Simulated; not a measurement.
# Na4O8Cr2, r2SCAN: a self-consistent calculation at fixed positions

Program: an electronic-structure code (development build), plane waves with its own PAW datasets. The cell is disordered. It was generated, and needn't be a real material.

## Input

Lengths are in Å, energies in eV and positions fractional. Keys for the starting density, mixing and convergence are left out.

```yaml
crystal:
  lattice:
    - [6.478224, 0.522025, -1.427444]
    - [0.110439, 5.331465, -0.617186]
    - [-0.878384, -0.256436, 6.275431]
  atoms:
    - { symbol: Na, position: [0.154792, 0.96512, 0.465373] }
    - { symbol: Na, position: [0.743685, 0.310236, 0.716802] }
    - { symbol: O, position: [0.255384, 0.368776, 0.7163] }
    - { symbol: O, position: [0.991295, 0.514095, 0.563879] }
    - { symbol: O, position: [0.543173, 0.927416, 0.632882] }
    - { symbol: O, position: [0.513381, 0.617546, 0.935935] }
    - { symbol: O, position: [0.10952, 0.505552, 0.908908] }
    - { symbol: O, position: [0.612682, 0.307246, 0.036967] }
    - { symbol: O, position: [0.421265, 0.077267, 0.863024] }
    - { symbol: O, position: [0.764787, 0.298419, 0.344941] }
    - { symbol: Na, position: [0.671932, 0.871777, 0.308356] }
    - { symbol: Na, position: [0.392285, 0.45067, 0.28002] }
    - { symbol: Cr, position: [0.841848, 0.840351, 0.929393] }
    - { symbol: Cr, position: [0.953707, 0.449034, 0.187801] }
kpoints:
  mp_grid: { grid: [3, 4, 3], shift: [0.5, 0.5, 0.5] }
magnetization:
  spin_polarized: false
scf:
  occupations: { method: fermi_dirac, width: 0.0234 }
  lower_state_search: "off"
hamiltonian:
  pseudopotentials: { kind: paw }
  xc: r2scan
basis:
  ecutwfc: 500
```

## Result

- Free energy: -17240.0548 eV per cell, -1231.4325 eV per atom (its zero depends on the PAW datasets)
- Energy extrapolated to zero smearing: -17240.0438 eV per cell
- Valence electrons: 112
- k-points at the start of the run: 18
- Spin: not polarised

Electrons near each atom are the smooth valence density's integral over a sphere (radii in Å: Na 1.40, O 0.95, Cr 1.40). The spheres may overlap, only waves up to 11 Å⁻¹ are summed, and the values aren't ionic charges.

| Atom | Electrons |
|---|---|
| Na 1 | 8.25 |
| Na 2 | 8.34 |
| O 3 | 5.27 |
| O 4 | 5.37 |
| O 5 | 5.43 |
| O 6 | 5.32 |
| O 7 | 5.39 |
| O 8 | 5.35 |
| O 9 | 5.28 |
| O 10 | 5.48 |
| Na 11 | 8.31 |
| Na 12 | 8.26 |
| Cr 13 | 12.71 |
| Cr 14 | 12.94 |

Long-wave Fourier components of the smooth valence density, as its integral over the cell times exp(-iG·r), in electrons:

| h k l | d, Å | Re | Im |
|---|---|---|---|
| 1 0 0 | 6.216 | 2.89 | 17.2 |
| 0 0 1 | 5.895 | 7.60 | -0.03 |
| 0 1 0 | 5.288 | -14.7 | -5.89 |
| 1 0 -1 | 5.254 | -6.39 | 14.1 |
| 0 1 -1 | 4.200 | -8.92 | -4.62 |
| 1 1 0 | 4.181 | -14.4 | 7.07 |
| 1 1 -1 | 4.093 | -0.36 | 16.8 |
| 1 -1 0 | 3.889 | -9.35 | 2.19 |
| 0 1 1 | 3.717 | -9.16 | 12.6 |
| 1 0 1 | 3.699 | 2.30 | 4.22 |
| 1 -1 -1 | 3.444 | 4.09 | 1.93 |
| 2 0 -1 | 3.237 | 5.94 | 16.9 |
| 2 0 0 | 3.108 | 0.44 | 1.55 |
| 1 0 -2 | 3.099 | 7.80 | 1.12 |

This state isn't known to be the ground state.
